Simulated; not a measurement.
# Si3O6, a composed functional: a self-consistent calculation at fixed positions

Program: an electronic-structure code (development build), plane waves with its own PAW datasets. The cell matches entry 9009666 of the Crystallography Open Database, at 1.044 times its volume per atom.

## Input

Lengths are in Å, energies in eV and positions fractional. Keys for the starting density, mixing and convergence are left out.

```yaml
crystal:
  lattice:
    - [4.98717967, 0.0, 0.0]
    - [-2.49358983, 4.31902664, 0.0]
    - [0.0, 0.0, 5.48764261]
  atoms:
    - { symbol: Si, position: [0.5303, 0.0, 0.33333] }
    - { symbol: Si, position: [0.0, 0.5303, 0.66666] }
    - { symbol: Si, position: [0.4697, 0.4697, 0.0] }
    - { symbol: O, position: [0.1462, 0.4142, 0.881] }
    - { symbol: O, position: [0.5858, 0.732, 0.21433] }
    - { symbol: O, position: [0.268, 0.8538, 0.54767] }
    - { symbol: O, position: [0.4142, 0.1462, 0.119] }
    - { symbol: O, position: [0.732, 0.5858, 0.78567] }
    - { symbol: O, position: [0.8538, 0.268, 0.45233] }
kpoints:
  mp_grid: { grid: [4, 4, 4], shift: [0.0, 0.0, 0.5] }
magnetization:
  spin_polarized: false
scf:
  occupations: { method: fermi_dirac, width: 0.0324 }
  lower_state_search: "off"
hamiltonian:
  pseudopotentials: { kind: paw }
  xc:
    exchange: { pbe: { weight: 1.0, kappa: 0.857, mu: 0.1333 } }
    correlation: pbe
basis:
  ecutwfc: 420
```

## Result

- Free energy: -5236.6198 eV per cell, -581.8466 eV per atom (its zero depends on the PAW datasets)
- Energy extrapolated to zero smearing: -5236.6198 eV per cell
- Valence electrons: 48
- k-points at the start of the run: 10
- Spin: not polarised

Electrons near each atom are the smooth valence density's integral over a sphere (radii in Å: Si 1.40, O 0.95). The spheres may overlap, only waves up to 11 Å⁻¹ are summed, and the values aren't ionic charges.

| Atom | Electrons |
|---|---|
| Si 1 | 7.04 |
| Si 2 | 7.04 |
| Si 3 | 7.04 |
| O 4 | 5.94 |
| O 5 | 5.95 |
| O 6 | 5.94 |
| O 7 | 5.94 |
| O 8 | 5.95 |
| O 9 | 5.94 |

Long-wave Fourier components of the smooth valence density, as its integral over the cell times exp(-iG·r), in electrons:

| h k l | d, Å | Re | Im |
|---|---|---|---|
| 1 -1 0 | 4.319 | -5.60 | 0.00 |
| 0 1 0 | 4.319 | -5.60 | 0.00 |
| 1 0 0 | 4.319 | -5.60 | 0.00 |
| 1 -1 1 | 3.394 | 13.6 | 0.00 |
| 1 -1 -1 | 3.394 | 8.01 | 0.00 |
| 0 1 1 | 3.394 | -6.81 | -11.8 |
| 0 1 -1 | 3.394 | -4.00 | 6.94 |
| 1 0 1 | 3.394 | -4.00 | 6.94 |
| 1 0 -1 | 3.394 | -6.81 | -11.8 |
| 1 1 0 | 2.494 | -5.22 | -9.39 |
| 1 -2 0 | 2.494 | -5.22 | -9.39 |
| 2 -1 0 | 2.494 | -5.22 | 9.39 |
| 0 1 2 | 2.316 | 7.82 | -13.5 |
| 0 1 -2 | 2.316 | 0.90 | 1.56 |

This state isn't known to be the ground state.
